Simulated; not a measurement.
# Zn, PBE: a self-consistent calculation at fixed positions

Program: an electronic-structure code (development build), plane waves with its own PAW datasets. The system is an isolated atom, molecule or cluster in a periodic box.

## Input

Lengths are in Å, energies in eV and positions fractional. Keys for the starting density, mixing and convergence are left out.

```yaml
crystal:
  lattice:
    - [9.360793, 0.0, 0.0]
    - [0.0, 7.551984, 0.0]
    - [0.0, 0.0, 7.277046]
  atoms:
    - { symbol: Zn, position: [0.423578, 0.654414, 0.29158] }
kpoints:
  mp_grid: { grid: [1, 1, 1], shift: [0.0, 0.0, 0.0] }
magnetization:
  spin_polarized: false
scf:
  occupations: { method: fermi_dirac }
  lower_state_search: "off"
hamiltonian:
  pseudopotentials: { kind: paw }
  xc: pbe
basis:
  ecutwfc: 420
```

## Result

- Free energy: -3317.9578 eV per cell, -3317.9578 eV per atom (its zero depends on the PAW datasets)
- Energy extrapolated to zero smearing: -3317.9578 eV per cell
- Valence electrons: 12
- k-points at the start of the run: 1
- Spin: not polarised

Electrons near each atom are the smooth valence density's integral over a sphere (radii in Å: Zn 1.40). The spheres may overlap, only waves up to 11 Å⁻¹ are summed, and the values aren't ionic charges.

| Atom | Electrons |
|---|---|
| Zn 1 | 10.82 |

Long-wave Fourier components of the smooth valence density, as its integral over the cell times exp(-iG·r), in electrons:

| h k l | d, Å | Re | Im |
|---|---|---|---|
| 1 0 0 | 9.361 | -10.2 | -5.29 |
| 0 1 0 | 7.552 | -6.31 | 9.22 |
| 0 0 1 | 7.277 | -2.87 | -10.7 |
| 1 1 0 | 5.878 | 9.45 | -5.04 |
| 1 -1 0 | 5.878 | 1.29 | 10.6 |
| 1 0 1 | 5.745 | -2.32 | 10.4 |
| 1 0 -1 | 5.745 | 7.20 | -7.86 |
| 0 1 1 | 5.240 | 9.84 | 3.47 |
| 0 1 -1 | 5.240 | -6.79 | -7.92 |
| 2 0 0 | 4.680 | 5.81 | 8.30 |
| 1 1 1 | 4.572 | -6.86 | -7.35 |
| 1 1 -1 | 4.572 | 2.28 | 9.79 |
| 1 -1 1 | 4.572 | 9.33 | -3.75 |
| 1 -1 -1 | 4.572 | -9.96 | -1.41 |

This state isn't known to be the ground state.
